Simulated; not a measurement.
# Li2NiHgS4, a composed functional: a self-consistent calculation at fixed positions

Program: an electronic-structure code (development build), plane waves with its own PAW datasets. The cell is a known structure type with other elements put in, then strained and with its atoms displaced. It was generated, and needn't be a real material.

## Input

Lengths are in Å, energies in eV and positions fractional. Keys for the starting density, mixing and convergence are left out.

```yaml
crystal:
  lattice:
    - [-2.943946, 3.096278, 3.565406]
    - [3.050885, -3.227404, 3.764329]
    - [3.134894, 3.418353, -3.674972]
  atoms:
    - { symbol: Li, position: [0.753864, 0.236315, 0.499285] }
    - { symbol: Li, position: [0.255474, 0.760089, 0.514956] }
    - { symbol: Ni, position: [0.502142, 0.496363, 0.013553] }
    - { symbol: Hg, position: [0.990064, 0.982797, 0.994314] }
    - { symbol: S, position: [0.351768, 0.349171, 0.377729] }
    - { symbol: S, position: [0.65941, 0.054667, 0.007402] }
    - { symbol: S, position: [0.968028, 0.974914, 0.621923] }
    - { symbol: S, position: [0.013858, 0.652832, 0.988093] }
kpoints:
  mp_grid: { grid: [4, 4, 4], shift: [0.5, 0.0, 0.0] }
magnetization:
  spin_polarized: false
scf:
  occupations: { method: fermi_dirac }
  lower_state_search: "off"
hamiltonian:
  pseudopotentials: { kind: paw }
  xc: { exchange: slater, correlation: lda }
basis:
  ecutwfc: 420
```

## Result

- Free energy: -23171.2169 eV per cell, -2896.4021 eV per atom (its zero depends on the PAW datasets)
- Energy extrapolated to zero smearing: -23171.0895 eV per cell
- Valence electrons: 68
- k-points at the start of the run: 32
- Spin: not polarised

Electrons near each atom are the smooth valence density's integral over a sphere (radii in Å: Li 1.40, Ni 1.38, Hg 1.40, S 1.32). The spheres may overlap, only waves up to 11 Å⁻¹ are summed, and the values aren't ionic charges.

| Atom | Electrons |
|---|---|
| Li 1 | 3.03 |
| Li 2 | 2.93 |
| Ni 3 | 16.84 |
| Hg 4 | 20.11 |
| S 5 | 5.42 |
| S 6 | 5.82 |
| S 7 | 5.50 |
| S 8 | 5.95 |

Long-wave Fourier components of the smooth valence density, as its integral over the cell times exp(-iG·r), in electrons:

| h k l | d, Å | Re | Im |
|---|---|---|---|
| 0 1 -1 | 4.952 | 4.03 | -0.80 |
| 0 1 0 | 4.794 | 3.95 | 0.60 |
| 1 0 0 | 4.778 | 3.92 | 1.90 |
| 1 0 -1 | 4.652 | 3.61 | -0.74 |
| 0 0 1 | 4.620 | 29.3 | -0.45 |
| 1 -1 0 | 4.348 | 28.8 | -1.62 |
| 1 1 -1 | 3.662 | 19.0 | 3.41 |
| 1 -1 1 | 3.251 | 22.5 | -2.72 |
| 1 -1 -1 | 3.088 | 22.0 | -0.78 |
| 1 1 -2 | 2.874 | 28.5 | 11.6 |
| 1 1 0 | 2.866 | 28.4 | 9.70 |
| 0 2 -1 | 2.866 | 27.3 | -3.76 |
| 0 1 -2 | 2.755 | -2.35 | 2.85 |
| 2 0 -1 | 2.740 | 27.4 | -4.83 |

This state isn't known to be the ground state.
